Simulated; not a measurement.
# SbSnCa3, r2SCAN: a self-consistent calculation at fixed positions

Program: an electronic-structure code (development build), plane waves with its own PAW datasets. The cell is a known structure type with other elements put in, then strained and with its atoms displaced. It was generated, and needn't be a real material.

## Input

Lengths are in Å, energies in eV and positions fractional. Keys for the starting density, mixing and convergence are left out.

```yaml
crystal:
  lattice:
    - [5.109998, -0.029686, -0.02274]
    - [-0.029686, 5.126196, -0.021687]
    - [-0.02274, -0.021687, 5.143504]
  atoms:
    - { symbol: Sb, position: [0.520399, 0.477642, 0.485004] }
    - { symbol: Sn, position: [0.018374, 0.991368, 0.989415] }
    - { symbol: Ca, position: [0.994328, 0.512008, 0.56463] }
    - { symbol: Ca, position: [0.514945, 0.98233, 0.476531] }
    - { symbol: Ca, position: [0.511504, 0.48699, 0.008073] }
kpoints:
  mp_grid: { grid: [4, 4, 4], shift: [0.5, 0.5, 0.0] }
magnetization:
  spin_polarized: false
scf:
  occupations: { method: fermi_dirac }
  lower_state_search: "off"
hamiltonian:
  pseudopotentials: { kind: paw }
  xc: r2scan
basis:
  ecutwfc: 500
```

## Result

- Free energy: -18002.0668 eV per cell, -3600.4134 eV per atom (its zero depends on the PAW datasets)
- Energy extrapolated to zero smearing: -18002.0075 eV per cell
- Valence electrons: 59
- k-points at the start of the run: 32
- Spin: not polarised

Electrons near each atom are the smooth valence density's integral over a sphere (radii in Å: Sb 1.40, Sn 1.40, Ca 1.40). The spheres may overlap, only waves up to 11 Å⁻¹ are summed, and the values aren't ionic charges.

| Atom | Electrons |
|---|---|
| Sb 1 | 13.94 |
| Sn 2 | 12.20 |
| Ca 3 | 8.74 |
| Ca 4 | 8.73 |
| Ca 5 | 8.74 |

Long-wave Fourier components of the smooth valence density, as its integral over the cell times exp(-iG·r), in electrons:

| h k l | d, Å | Re | Im |
|---|---|---|---|
| 0 0 1 | 5.143 | -8.06 | 1.13 |
| 0 1 0 | 5.126 | -8.68 | -0.30 |
| 1 0 0 | 5.110 | -8.70 | 1.86 |
| 0 1 -1 | 3.646 | 13.2 | 1.83 |
| 1 0 -1 | 3.641 | 13.6 | -8.21 |
| 1 -1 0 | 3.640 | 13.1 | -4.79 |
| 0 1 1 | 3.615 | 12.6 | -1.24 |
| 1 0 1 | 3.609 | 13.9 | 2.62 |
| 1 1 0 | 3.598 | 13.4 | -0.26 |
| 1 -1 -1 | 2.972 | 15.1 | 1.53 |
| 1 -1 1 | 2.971 | 15.5 | -2.35 |
| 1 1 -1 | 2.965 | 15.3 | 1.32 |
| 1 1 1 | 2.931 | 15.1 | -2.57 |
| 0 0 2 | 2.572 | 27.4 | -0.21 |

This state isn't known to be the ground state.
